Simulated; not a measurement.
# Se4Rh6Bi4, r2SCAN: a self-consistent calculation at fixed positions

Program: an electronic-structure code (development build), plane waves with its own PAW datasets. The cell is a known structure type with other elements put in, then strained and with its atoms displaced. It was generated, and needn't be a real material.

## Input

Lengths are in Å, energies in eV and positions fractional. Keys for the starting density, mixing and convergence are left out.

```yaml
crystal:
  lattice:
    - [5.885229, 4.109028, 0.088742]
    - [5.933885, -4.175725, 0.100404]
    - [-0.141504, -4.133597, -5.934834]
  atoms:
    - { symbol: Se, position: [0.511251, 0.735402, 0.1924] }
    - { symbol: Se, position: [0.065901, 0.684992, 0.813619] }
    - { symbol: Se, position: [0.499619, 0.251687, 0.81389] }
    - { symbol: Se, position: [0.94143, 0.306895, 0.192598] }
    - { symbol: Rh, position: [0.996921, 0.001303, 0.498207] }
    - { symbol: Rh, position: [0.506973, 0.503567, 0.506823] }
    - { symbol: Bi, position: [0.516441, 0.221119, 0.304142] }
    - { symbol: Bi, position: [0.48203, 0.774303, 0.709178] }
    - { symbol: Rh, position: [0.22291, 0.004613, 0.224624] }
    - { symbol: Rh, position: [0.771914, 0.979882, 0.794965] }
    - { symbol: Bi, position: [0.004914, 0.249204, 0.744312] }
    - { symbol: Bi, position: [0.008038, 0.752956, 0.249674] }
    - { symbol: Rh, position: [0.772794, 0.718898, 0.511188] }
    - { symbol: Rh, position: [0.230786, 0.28622, 0.50028] }
kpoints:
  mp_grid: { grid: [3, 3, 3], shift: [0.0, 0.5, 0.5] }
magnetization:
  spin_polarized: false
scf:
  occupations: { method: fermi_dirac, width: 0.0451 }
  lower_state_search: "off"
hamiltonian:
  pseudopotentials: { kind: paw }
  xc: r2scan
basis:
  ecutwfc: 500
```

## Result

- Free energy: -110052.5934 eV per cell, -7860.8995 eV per atom (its zero depends on the PAW datasets)
- Energy extrapolated to zero smearing: -110052.5725 eV per cell
- Valence electrons: 226
- k-points at the start of the run: 14
- Spin: not polarised

Electrons near each atom are the smooth valence density's integral over a sphere (radii in Å: Se 1.40, Rh 1.40, Bi 1.40). The spheres may overlap, only waves up to 11 Å⁻¹ are summed, and the values aren't ionic charges.

| Atom | Electrons |
|---|---|
| Se 1 | 15.28 |
| Se 2 | 15.34 |
| Se 3 | 15.39 |
| Se 4 | 15.36 |
| Rh 5 | 16.40 |
| Rh 6 | 16.42 |
| Bi 7 | 12.78 |
| Bi 8 | 12.79 |
| Rh 9 | 16.45 |
| Rh 10 | 16.46 |
| Bi 11 | 12.81 |
| Bi 12 | 12.84 |
| Rh 13 | 16.48 |
| Rh 14 | 16.53 |

Long-wave Fourier components of the smooth valence density, as its integral over the cell times exp(-iG·r), in electrons:

| h k l | d, Å | Re | Im |
|---|---|---|---|
| 0 1 0 | 5.984 | 15.8 | 1.50 |
| 0 0 1 | 5.937 | -39.7 | 1.03 |
| 1 0 -1 | 5.924 | 19.4 | 2.52 |
| 1 1 0 | 5.904 | 2.07 | 0.09 |
| 0 1 1 | 5.844 | 7.07 | -0.02 |
| 1 0 0 | 5.808 | 6.52 | 0.23 |
| 1 1 -1 | 4.282 | 33.7 | 5.27 |
| 1 -1 -1 | 4.142 | -30.3 | 0.76 |
| 1 1 1 | 4.098 | -31.8 | -0.93 |
| 0 1 -1 | 3.465 | 5.72 | 2.17 |
| 1 2 0 | 3.459 | 8.05 | 2.85 |
| 1 0 -2 | 3.449 | 0.62 | 3.03 |
| 2 1 -1 | 3.428 | 2.00 | 2.18 |
| 0 2 1 | 3.409 | -2.22 | -0.71 |

This state isn't known to be the ground state.
